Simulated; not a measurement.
# Ga2Zn2Na4, r2SCAN: a self-consistent calculation at fixed positions

Program: an electronic-structure code (development build), plane waves with its own PAW datasets. The cell is a known structure type with other elements put in, at an estimated volume, with no exact symmetry. It was generated, and needn't be a real material.

## Input

Lengths are in Å, energies in eV and positions fractional. Keys for the starting density, mixing and convergence are left out.

```yaml
crystal:
  lattice:
    - [4.77564367, 3.8392402, -0.19027438]
    - [4.67383909, -3.71311701, -0.04994252]
    - [0.14373451, 0.1040262, -5.37538626]
  atoms:
    - { symbol: Ga, position: [0.791729, 0.230899, 0.762881] }
    - { symbol: Ga, position: [0.195344, 0.724442, 0.219815] }
    - { symbol: Zn, position: [0.469197, 0.507072, 0.983807] }
    - { symbol: Zn, position: [0.486375, 0.510904, 0.470422] }
    - { symbol: Na, position: [0.263186, 0.070985, 0.729254] }
    - { symbol: Na, position: [0.684659, 0.985288, 0.262049] }
    - { symbol: Na, position: [0.003787, 0.337208, 0.27813] }
    - { symbol: Na, position: [0.982987, 0.661495, 0.76896] }
kpoints:
  mp_grid: { grid: [3, 3, 4], shift: [0.0, 0.0, 0.5] }
magnetization:
  spin_polarized: false
scf:
  occupations: { method: fermi_dirac }
  lower_state_search: "off"
hamiltonian:
  pseudopotentials: { kind: paw }
  xc: r2scan
basis:
  ecutwfc: 500
```

## Result

- Free energy: -20186.0435 eV per cell, -2523.2554 eV per atom (its zero depends on the PAW datasets)
- Energy extrapolated to zero smearing: -20185.9823 eV per cell
- Valence electrons: 86
- k-points at the start of the run: 18
- Spin: not polarised

Electrons near each atom are the smooth valence density's integral over a sphere (radii in Å: Ga 1.40, Zn 1.40, Na 1.40). The spheres may overlap, only waves up to 11 Å⁻¹ are summed, and the values aren't ionic charges.

| Atom | Electrons |
|---|---|
| Ga 1 | 11.91 |
| Ga 2 | 12.11 |
| Zn 3 | 11.35 |
| Zn 4 | 11.18 |
| Na 5 | 8.22 |
| Na 6 | 8.23 |
| Na 7 | 8.30 |
| Na 8 | 8.29 |

Long-wave Fourier components of the smooth valence density, as its integral over the cell times exp(-iG·r), in electrons:

| h k l | d, Å | Re | Im |
|---|---|---|---|
| 1 0 0 | 5.968 | -2.10 | -2.69 |
| 0 1 0 | 5.822 | -15.1 | -1.59 |
| 0 0 1 | 5.367 | 1.16 | -0.69 |
| 1 1 0 | 4.719 | 24.5 | 5.19 |
| 1 0 1 | 4.119 | -5.99 | 0.88 |
| 0 1 1 | 3.953 | 10.4 | 5.96 |
| 0 1 -1 | 3.940 | -13.5 | 0.20 |
| 1 0 -1 | 3.874 | 7.29 | -3.90 |
| 1 -1 0 | 3.773 | -7.45 | 5.51 |
| 1 1 1 | 3.638 | 10.3 | 3.84 |
| 1 1 -1 | 3.457 | -3.53 | 4.22 |
| 1 -1 1 | 3.142 | 17.0 | 3.86 |
| 1 -1 -1 | 3.034 | -21.6 | -5.23 |
| 2 0 0 | 2.984 | 3.43 | 0.76 |

This state isn't known to be the ground state.
